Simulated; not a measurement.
# Rh2PtCaB2, BLYP: a self-consistent calculation at fixed positions

Program: an electronic-structure code (development build), plane waves with its own PAW datasets. The cell is a crystal's, with a point defect. It was generated, and needn't be a real material.

## Input

Lengths are in Å, energies in eV and positions fractional. Keys for the starting density, mixing and convergence are left out.

```yaml
crystal:
  lattice:
    - [5.62875, -0.038643, -0.016064]
    - [-2.847841, 4.839514, 0.007727]
    - [-0.008447, -0.000185, 2.963651]
  atoms:
    - { symbol: Rh, position: [0.496414, 0.041617, 0.94038] }
    - { symbol: Rh, position: [0.518961, 0.494752, 0.037068] }
    - { symbol: Pt, position: [0.017289, 0.510143, 0.021042] }
    - { symbol: Ca, position: [0.038988, 0.022291, 0.482145] }
    - { symbol: B, position: [0.327444, 0.654226, 0.554614] }
    - { symbol: B, position: [0.673473, 0.347939, 0.578332] }
kpoints:
  mp_grid: { grid: [4, 4, 6], shift: [0.0, 0.5, 0.5] }
magnetization:
  spin_polarized: false
scf:
  occupations: { method: fermi_dirac }
  lower_state_search: "off"
hamiltonian:
  pseudopotentials: { kind: paw }
  xc: blyp
basis:
  ecutwfc: 420
```

## Result

- Free energy: -27520.3730 eV per cell, -4586.7288 eV per atom (its zero depends on the PAW datasets)
- Energy extrapolated to zero smearing: -27520.3315 eV per cell
- Valence electrons: 68
- k-points at the start of the run: 48
- Spin: not polarised

Electrons near each atom are the smooth valence density's integral over a sphere (radii in Å: Rh 1.40, Pt 1.40, Ca 1.40, B 1.15). The spheres may overlap, only waves up to 11 Å⁻¹ are summed, and the values aren't ionic charges.

| Atom | Electrons |
|---|---|
| Rh 1 | 16.78 |
| Rh 2 | 16.72 |
| Pt 3 | 17.44 |
| Ca 4 | 8.62 |
| B 5 | 3.05 |
| B 6 | 3.62 |

Long-wave Fourier components of the smooth valence density, as its integral over the cell times exp(-iG·r), in electrons:

| h k l | d, Å | Re | Im |
|---|---|---|---|
| 1 -1 0 | 4.890 | -8.68 | -6.29 |
| 1 0 0 | 4.832 | -8.18 | -2.10 |
| 0 1 0 | 4.820 | -10.0 | -4.25 |
| 0 0 1 | 2.964 | 22.8 | 0.61 |
| 2 -1 0 | 2.814 | -2.90 | 5.56 |
| 1 -2 0 | 2.807 | -0.82 | -3.03 |
| 1 1 0 | 2.774 | -2.58 | 1.30 |
| 1 -1 -1 | 2.540 | -13.1 | 2.23 |
| 1 0 -1 | 2.532 | -12.0 | 4.48 |
| 1 -1 1 | 2.529 | -11.4 | -7.95 |
| 0 1 -1 | 2.525 | -14.2 | -6.78 |
| 0 1 1 | 2.524 | -12.3 | 4.18 |
| 1 0 1 | 2.521 | -12.2 | -2.34 |
| 2 -2 0 | 2.445 | 27.7 | 0.30 |

This state isn't known to be the ground state.
